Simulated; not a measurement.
# Cs2F6Ge, PBE: a self-consistent calculation at fixed positions

Program: an electronic-structure code (development build), plane waves with its own PAW datasets. The cell is a known structure type with other elements put in, then strained and with its atoms displaced. It was generated, and needn't be a real material.

## Input

Lengths are in Å, energies in eV and positions fractional. Keys for the starting density, mixing and convergence are left out.

```yaml
crystal:
  lattice:
    - [6.019499, -0.031447, -0.012727]
    - [-3.036984, 5.205454, 0.023885]
    - [-0.010475, 0.016651, 4.912221]
  atoms:
    - { symbol: Cs, position: [0.353215, 0.683226, 0.720618] }
    - { symbol: Cs, position: [0.613115, 0.32452, 0.309587] }
    - { symbol: F, position: [0.155505, 0.891513, 0.230176] }
    - { symbol: F, position: [0.117068, 0.278484, 0.210773] }
    - { symbol: F, position: [0.68919, 0.835966, 0.230267] }
    - { symbol: F, position: [0.830964, 0.08829, 0.810182] }
    - { symbol: F, position: [0.282231, 0.114522, 0.776244] }
    - { symbol: F, position: [0.879939, 0.70647, 0.784504] }
    - { symbol: Ge, position: [0.03384, 0.004746, 0.969521] }
kpoints:
  mp_grid: { grid: [4, 4, 4], shift: [0.5, 0.0, 0.5] }
magnetization:
  spin_polarized: false
scf:
  occupations: { method: fermi_dirac }
  lower_state_search: "off"
hamiltonian:
  pseudopotentials: { kind: paw }
  xc: pbe
basis:
  ecutwfc: 420
```

## Result

- Free energy: -20492.6705 eV per cell, -2276.9634 eV per atom (its zero depends on the PAW datasets)
- Energy extrapolated to zero smearing: -20492.6705 eV per cell
- Valence electrons: 74
- k-points at the start of the run: 32
- Spin: not polarised

Electrons near each atom are the smooth valence density's integral over a sphere (radii in Å: Cs 1.40, F 0.96, Ge 1.40). The spheres may overlap, only waves up to 11 Å⁻¹ are summed, and the values aren't ionic charges.

| Atom | Electrons |
|---|---|
| Cs 1 | 6.73 |
| Cs 2 | 6.73 |
| F 3 | 6.77 |
| F 4 | 6.71 |
| F 5 | 6.68 |
| F 6 | 6.79 |
| F 7 | 6.89 |
| F 8 | 6.75 |
| Ge 9 | 15.81 |

Long-wave Fourier components of the smooth valence density, as its integral over the cell times exp(-iG·r), in electrons:

| h k l | d, Å | Re | Im |
|---|---|---|---|
| 1 -1 0 | 5.231 | 20.0 | -3.23 |
| 0 1 0 | 5.189 | 22.5 | 1.74 |
| 1 0 0 | 5.184 | 16.0 | -3.14 |
| 0 0 1 | 4.912 | 16.1 | 1.87 |
| 1 -1 -1 | 3.593 | 11.0 | 0.21 |
| 0 1 1 | 3.579 | 11.2 | 2.36 |
| 1 -1 1 | 3.568 | 14.3 | 0.34 |
| 1 0 -1 | 3.566 | 14.6 | -4.37 |
| 1 0 1 | 3.565 | 14.1 | 1.21 |
| 0 1 -1 | 3.555 | 16.5 | -3.43 |
| 1 -2 0 | 3.013 | 8.54 | -1.44 |
| 2 -1 0 | 3.010 | 4.32 | -3.07 |
| 1 1 0 | 2.986 | 5.94 | -3.68 |
| 2 -2 0 | 2.615 | -14.0 | -2.60 |

This state isn't known to be the ground state.
